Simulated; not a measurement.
# Tl4Ag2Sr2, a composed functional: a self-consistent calculation at fixed positions

Program: an electronic-structure code (development build), plane waves with its own PAW datasets. The cell is a known structure type with other elements put in, then strained and with its atoms displaced. It was generated, and needn't be a real material.

## Input

Lengths are in Å, energies in eV and positions fractional. Keys for the starting density, mixing and convergence are left out.

```yaml
crystal:
  lattice:
    - [4.409381, 0.016551, 0.009622]
    - [2.184428, -5.509278, 0.054307]
    - [-0.017439, 0.073273, -8.142146]
  atoms:
    - { symbol: Tl, position: [0.103512, 0.732948, 0.4612] }
    - { symbol: Tl, position: [0.886798, 0.287917, 0.930636] }
    - { symbol: Tl, position: [0.812053, 0.353813, 0.526184] }
    - { symbol: Tl, position: [0.117917, 0.736324, 0.014085] }
    - { symbol: Ag, position: [0.189053, 0.447941, 0.750376] }
    - { symbol: Ag, position: [0.67243, 0.524346, 0.209582] }
    - { symbol: Sr, position: [0.416593, 0.164237, 0.227319] }
    - { symbol: Sr, position: [0.552756, 0.868004, 0.721412] }
kpoints:
  mp_grid: { grid: [5, 3, 3], shift: [0.5, 0.0, 0.0] }
magnetization:
  spin_polarized: false
scf:
  occupations: { method: fermi_dirac }
  lower_state_search: "off"
hamiltonian:
  pseudopotentials: { kind: paw }
  xc: { exchange: r2scan, correlation: pbe }
basis:
  ecutwfc: 500
```

## Result

- Free energy: -68143.7662 eV per cell, -8517.9708 eV per atom (its zero depends on the PAW datasets)
- Energy extrapolated to zero smearing: -68143.7208 eV per cell
- Valence electrons: 110
- k-points at the start of the run: 23
- Spin: not polarised

Electrons near each atom are the smooth valence density's integral over a sphere (radii in Å: Tl 1.40, Ag 1.40, Sr 1.40). The spheres may overlap, only waves up to 11 Å⁻¹ are summed, and the values aren't ionic charges.

| Atom | Electrons |
|---|---|
| Tl 1 | 11.40 |
| Tl 2 | 11.55 |
| Tl 3 | 11.45 |
| Tl 4 | 11.42 |
| Ag 5 | 18.42 |
| Ag 6 | 18.24 |
| Sr 7 | 8.08 |
| Sr 8 | 8.11 |

Long-wave Fourier components of the smooth valence density, as its integral over the cell times exp(-iG·r), in electrons:

| h k l | d, Å | Re | Im |
|---|---|---|---|
| 0 0 1 | 8.141 | 3.56 | 3.53 |
| 0 1 0 | 5.517 | -34.3 | -1.35 |
| 0 1 -1 | 4.606 | -5.54 | -1.44 |
| 0 1 1 | 4.529 | 4.79 | -2.17 |
| 1 0 0 | 4.105 | 11.6 | 0.99 |
| 1 1 0 | 4.084 | 3.26 | -3.69 |
| 0 0 2 | 4.071 | -8.74 | -4.55 |
| 1 0 1 | 3.669 | 16.5 | 11.5 |
| 1 1 -1 | 3.666 | 13.5 | 10.7 |
| 1 0 -1 | 3.662 | -14.8 | -13.5 |
| 1 1 1 | 3.635 | -10.4 | -15.5 |
| 0 1 -2 | 3.304 | 9.21 | 2.51 |
| 0 1 2 | 3.248 | 14.4 | 11.1 |
| 1 1 -2 | 2.899 | 28.9 | -0.81 |

This state isn't known to be the ground state.
